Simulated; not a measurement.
# C2O6, r2SCAN: a self-consistent calculation at fixed positions

Program: an electronic-structure code (development build), plane waves with its own PAW datasets. The cell is a known structure type with other elements put in, at an estimated volume. It was generated, and needn't be a real material.

## Input

Lengths are in Å, energies in eV and positions fractional. Keys for the starting density, mixing and convergence are left out.

```yaml
crystal:
  lattice:
    - [1.966146, 2.963121, 0.0]
    - [1.966146, -2.963121, 0.0]
    - [0.0, 0.0, -5.767362]
  atoms:
    - { symbol: C, position: [0.2138, 0.7862, 0.75] }
    - { symbol: C, position: [0.7862, 0.2138, 0.25] }
    - { symbol: O, position: [0.6004, 0.7056, 0.75] }
    - { symbol: O, position: [0.7056, 0.6004, 0.25] }
    - { symbol: O, position: [0.0338, 0.4458, 0.9315] }
    - { symbol: O, position: [0.0338, 0.4458, 0.5685] }
    - { symbol: O, position: [0.4458, 0.0338, 0.0685] }
    - { symbol: O, position: [0.4458, 0.0338, 0.4315] }
kpoints:
  mp_grid: { grid: [6, 6, 3], shift: [0.5, 0.5, 0.0] }
magnetization:
  spin_polarized: false
scf:
  occupations: { method: fermi_dirac }
  lower_state_search: "off"
hamiltonian:
  pseudopotentials: { kind: paw }
  xc: r2scan
basis:
  ecutwfc: 500
```

## Result

- Free energy: -3885.8047 eV per cell, -485.7256 eV per atom (its zero depends on the PAW datasets)
- Energy extrapolated to zero smearing: -3885.7167 eV per cell
- Valence electrons: 44
- k-points at the start of the run: 24
- Spin: not polarised

Electrons near each atom are the smooth valence density's integral over a sphere (radii in Å: C 1.06, O 0.95). The spheres may overlap, only waves up to 11 Å⁻¹ are summed, and the values aren't ionic charges.

| Atom | Electrons |
|---|---|
| C 1 | 3.98 |
| C 2 | 3.98 |
| O 3 | 5.48 |
| O 4 | 5.48 |
| O 5 | 5.45 |
| O 6 | 5.45 |
| O 7 | 5.45 |
| O 8 | 5.45 |

Long-wave Fourier components of the smooth valence density, as its integral over the cell times exp(-iG·r), in electrons:

| h k l | d, Å | Re | Im |
|---|---|---|---|
| 0 1 0 | 3.277 | -3.58 | 2.08 |
| 1 0 0 | 3.277 | -3.58 | 2.08 |
| 1 -1 0 | 2.963 | -11.1 | 0.00 |
| 0 0 2 | 2.884 | -1.24 | 0.00 |
| 0 1 1 | 2.849 | -4.70 | -4.38 |
| 0 1 -1 | 2.849 | 4.70 | 4.38 |
| 1 0 1 | 2.849 | 4.70 | 4.38 |
| 1 0 -1 | 2.849 | -4.70 | -4.38 |
| 1 -1 1 | 2.636 | -6.68 | 0.00 |
| 1 -1 -1 | 2.636 | 6.68 | 0.00 |
| 0 1 2 | 2.165 | 3.05 | -7.29 |
| 0 1 -2 | 2.165 | 3.05 | -7.29 |
| 1 0 2 | 2.165 | 3.05 | -7.29 |
| 1 0 -2 | 2.165 | 3.05 | -7.29 |

This state isn't known to be the ground state.
